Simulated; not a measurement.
# TmSb, r2SCAN: a self-consistent calculation at fixed positions

Program: an electronic-structure code (development build), plane waves with its own PAW datasets. The cell matches entry 9008752 of the Crystallography Open Database, at 0.997 times its volume per atom.

## Input

Lengths are in Å, energies in eV and positions fractional. Keys for the starting density, mixing and convergence are left out.

```yaml
crystal:
  lattice:
    - [0.0, 3.038006, 3.038006]
    - [3.038006, 0.0, 3.038006]
    - [3.038006, 3.038006, 0.0]
  atoms:
    - { symbol: Tm, position: [0.0, 0.0, 0.0] }
    - { symbol: Sb, position: [0.5, 0.5, 0.5] }
kpoints:
  mp_grid: { grid: [5, 5, 5], shift: [0.0, 0.0, 0.0] }
magnetization:
  spin_polarized: false
scf:
  occupations: { method: fermi_dirac }
  lower_state_search: standard
hamiltonian:
  pseudopotentials: { kind: paw }
  xc: r2scan
basis:
  ecutwfc: 500
```

## Result

- Free energy: -19423.2981 eV per cell, -9711.6491 eV per atom (its zero depends on the PAW datasets)
- Energy extrapolated to zero smearing: -19423.1410 eV per cell
- Valence electrons: 38
- k-points at the start of the run: 63 (the crystal's symmetry wasn't imposed)
- Spin: not polarised

Electrons near each atom are the smooth valence density's integral over a sphere (radii in Å: Tm 1.40, Sb 1.40). The spheres may overlap, only waves up to 11 Å⁻¹ are summed, and the values aren't ionic charges.

| Atom | Electrons |
|---|---|
| Tm 1 | 20.83 |
| Sb 2 | 13.32 |

Long-wave Fourier components of the smooth valence density, as its integral over the cell times exp(-iG·r), in electrons:

| h k l | d, Å | Re | Im |
|---|---|---|---|
| 0 0 1 | 3.508 | 6.98 | 0.00 |
| 0 1 0 | 3.508 | 6.98 | 0.00 |
| 1 0 0 | 3.508 | 6.98 | 0.00 |
| 1 1 1 | 3.508 | 6.98 | 0.00 |
| 0 1 1 | 3.038 | 24.8 | 0.00 |
| 1 0 1 | 3.038 | 24.8 | 0.00 |
| 1 1 0 | 3.038 | 24.8 | 0.00 |
| 0 1 -1 | 2.148 | 18.8 | 0.00 |
| 1 0 -1 | 2.148 | 18.8 | 0.00 |
| 1 1 2 | 2.148 | 18.8 | 0.00 |
| 1 2 1 | 2.148 | 18.8 | 0.00 |
| 1 -1 0 | 2.148 | 18.8 | 0.00 |
| 2 1 1 | 2.148 | 18.8 | 0.00 |
| 1 1 -1 | 1.832 | 5.47 | 0.00 |

This state isn't known to be the ground state.
